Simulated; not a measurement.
# HoRh3B, r2SCAN: a self-consistent calculation at fixed positions

Program: an electronic-structure code (development build), plane waves with its own PAW datasets. The cell is a known structure type with other elements put in, then strained and with its atoms displaced. It was generated, and needn't be a real material.

## Input

Lengths are in Å, energies in eV and positions fractional. Keys for the starting density, mixing and convergence are left out.

```yaml
crystal:
  lattice:
    - [4.072293, -0.007551, 0.002439]
    - [-0.007551, 4.099299, -0.03171]
    - [0.002439, -0.03171, 4.254871]
  atoms:
    - { symbol: Ho, position: [0.997032, 0.980738, 0.048695] }
    - { symbol: Rh, position: [0.968661, 0.468251, 0.439816] }
    - { symbol: Rh, position: [0.489216, 0.977295, 0.508586] }
    - { symbol: Rh, position: [0.516571, 0.454042, 0.986693] }
    - { symbol: B, position: [0.525891, 0.503345, 0.440925] }
kpoints:
  mp_grid: { grid: [5, 5, 4], shift: [0.5, 0.0, 0.5] }
magnetization:
  spin_polarized: true
scf:
  occupations: { method: fermi_dirac }
hamiltonian:
  pseudopotentials: { kind: paw }
  xc: r2scan
basis:
  ecutwfc: 500
```

## Result

- Free energy: -30737.1423 eV per cell, -6147.4285 eV per atom (its zero depends on the PAW datasets)
- Energy extrapolated to zero smearing: -30737.0892 eV per cell
- Valence electrons: 75
- k-points at the start of the run: 50
- Spin: collinear
- Total spin moment of the cell: about 4.0 μB

Electrons near each atom are the smooth valence density's integral over a sphere (radii in Å: Ho 1.40, Rh 1.40, B 1.15). The spheres may overlap, only waves up to 11 Å⁻¹ are summed, and the values aren't ionic charges. The spin moments are the program's own, from other spheres that don't overlap.

| Atom | Electrons | Spin moment, μB |
|---|---|---|
| Ho 1 | 19.05 | 3.96 |
| Rh 2 | 16.81 | -0.01 |
| Rh 3 | 16.60 | -0.03 |
| Rh 4 | 16.60 | -0.03 |
| B 5 | 3.87 | 0.00 |

Long-wave Fourier components of the smooth valence density, as its integral over the cell times exp(-iG·r), in electrons:

| h k l | d, Å | Re | Im |
|---|---|---|---|
| 0 0 1 | 4.255 | 1.24 | -8.82 |
| 0 1 0 | 4.099 | 1.52 | -2.50 |
| 1 0 0 | 4.072 | 0.84 | 3.70 |
| 0 1 -1 | 2.974 | 2.95 | -1.21 |
| 1 0 1 | 2.943 | 5.12 | -8.89 |
| 1 0 -1 | 2.940 | 3.35 | 8.65 |
| 0 1 1 | 2.930 | 2.70 | -1.01 |
| 1 -1 0 | 2.894 | 3.08 | -4.72 |
| 1 1 0 | 2.884 | 4.64 | -2.79 |
| 1 -1 1 | 2.406 | 34.1 | -5.21 |
| 1 1 -1 | 2.398 | 34.7 | 8.64 |
| 1 -1 -1 | 2.380 | 34.0 | -4.49 |
| 1 1 1 | 2.376 | 32.6 | 7.52 |
| 0 0 2 | 2.127 | 28.3 | 0.19 |

This state isn't known to be the ground state. An open f shell has many self-consistent states, and a run often ends in a higher one.
